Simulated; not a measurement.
# Cl8Tb2PdHg2, PBE: a self-consistent calculation at fixed positions

Program: an electronic-structure code (development build), plane waves with its own PAW datasets. The cell is a known structure type with other elements put in, then strained and with its atoms displaced. It was generated, and needn't be a real material.

## Input

Lengths are in Å, energies in eV and positions fractional. Keys for the starting density, mixing and convergence are left out.

```yaml
crystal:
  lattice:
    - [5.762591, 3.409778, 0.001537]
    - [5.763374, -3.411099, 0.001322]
    - [3.271786, -0.000669, -9.333012]
  atoms:
    - { symbol: Cl, position: [0.918963, 0.92793, 0.700162] }
    - { symbol: Cl, position: [0.077781, 0.082691, 0.30793] }
    - { symbol: Tb, position: [0.40023, 0.382394, 0.842359] }
    - { symbol: Tb, position: [0.610609, 0.595547, 0.167181] }
    - { symbol: Pd, position: [0.008222, 0.00025, 0.000983] }
    - { symbol: Cl, position: [0.347977, 0.359116, 0.493358] }
    - { symbol: Cl, position: [0.647431, 0.653352, 0.508118] }
    - { symbol: Hg, position: [0.136735, 0.1473, 0.583899] }
    - { symbol: Hg, position: [0.862626, 0.874803, 0.404724] }
    - { symbol: Cl, position: [0.903557, 0.358396, 0.872025] }
    - { symbol: Cl, position: [0.643288, 0.100665, 0.127474] }
    - { symbol: Cl, position: [0.075992, 0.640092, 0.131557] }
    - { symbol: Cl, position: [0.365617, 0.896609, 0.863344] }
kpoints:
  mp_grid: { grid: [3, 3, 2], shift: [0.5, 0.5, 0.5] }
magnetization:
  spin_polarized: false
scf:
  occupations: { method: fermi_dirac }
  lower_state_search: "off"
hamiltonian:
  pseudopotentials: { kind: paw }
  xc: pbe
basis:
  ecutwfc: 420
```

## Result

- Free energy: -63124.8372 eV per cell, -4855.7567 eV per atom (its zero depends on the PAW datasets)
- Energy extrapolated to zero smearing: -63123.8534 eV per cell
- Valence electrons: 152
- k-points at the start of the run: 9
- Spin: not polarised

Electrons near each atom are the smooth valence density's integral over a sphere (radii in Å: Cl 1.28, Tb 1.40, Pd 1.40, Hg 1.40). The spheres may overlap, only waves up to 11 Å⁻¹ are summed, and the values aren't ionic charges.

| Atom | Electrons |
|---|---|
| Cl 1 | 6.19 |
| Cl 2 | 6.24 |
| Tb 3 | 16.71 |
| Tb 4 | 16.72 |
| Pd 5 | 17.66 |
| Cl 6 | 6.24 |
| Cl 7 | 6.20 |
| Hg 8 | 18.59 |
| Hg 9 | 18.61 |
| Cl 10 | 6.30 |
| Cl 11 | 6.29 |
| Cl 12 | 6.28 |
| Cl 13 | 6.28 |

Long-wave Fourier components of the smooth valence density, as its integral over the cell times exp(-iG·r), in electrons:

| h k l | d, Å | Re | Im |
|---|---|---|---|
| 0 0 1 | 9.334 | 3.99 | -1.45 |
| 0 1 0 | 5.779 | 18.8 | -3.34 |
| 1 0 0 | 5.778 | 19.1 | 0.98 |
| 1 1 1 | 5.568 | 23.7 | -0.82 |
| 1 1 0 | 5.439 | 18.7 | -0.40 |
| 0 1 1 | 5.353 | 14.7 | 0.45 |
| 1 0 1 | 5.351 | 15.6 | -0.99 |
| 0 0 2 | 4.667 | 16.0 | 1.89 |
| 0 1 -1 | 4.568 | -35.1 | -0.14 |
| 1 0 -1 | 4.567 | -35.5 | 2.00 |
| 1 1 2 | 4.316 | -26.1 | 0.53 |
| 1 1 -1 | 4.141 | 21.3 | 2.03 |
| 0 1 2 | 3.990 | 19.6 | 0.02 |
| 1 0 2 | 3.989 | 20.6 | -4.04 |

This state isn't known to be the ground state.
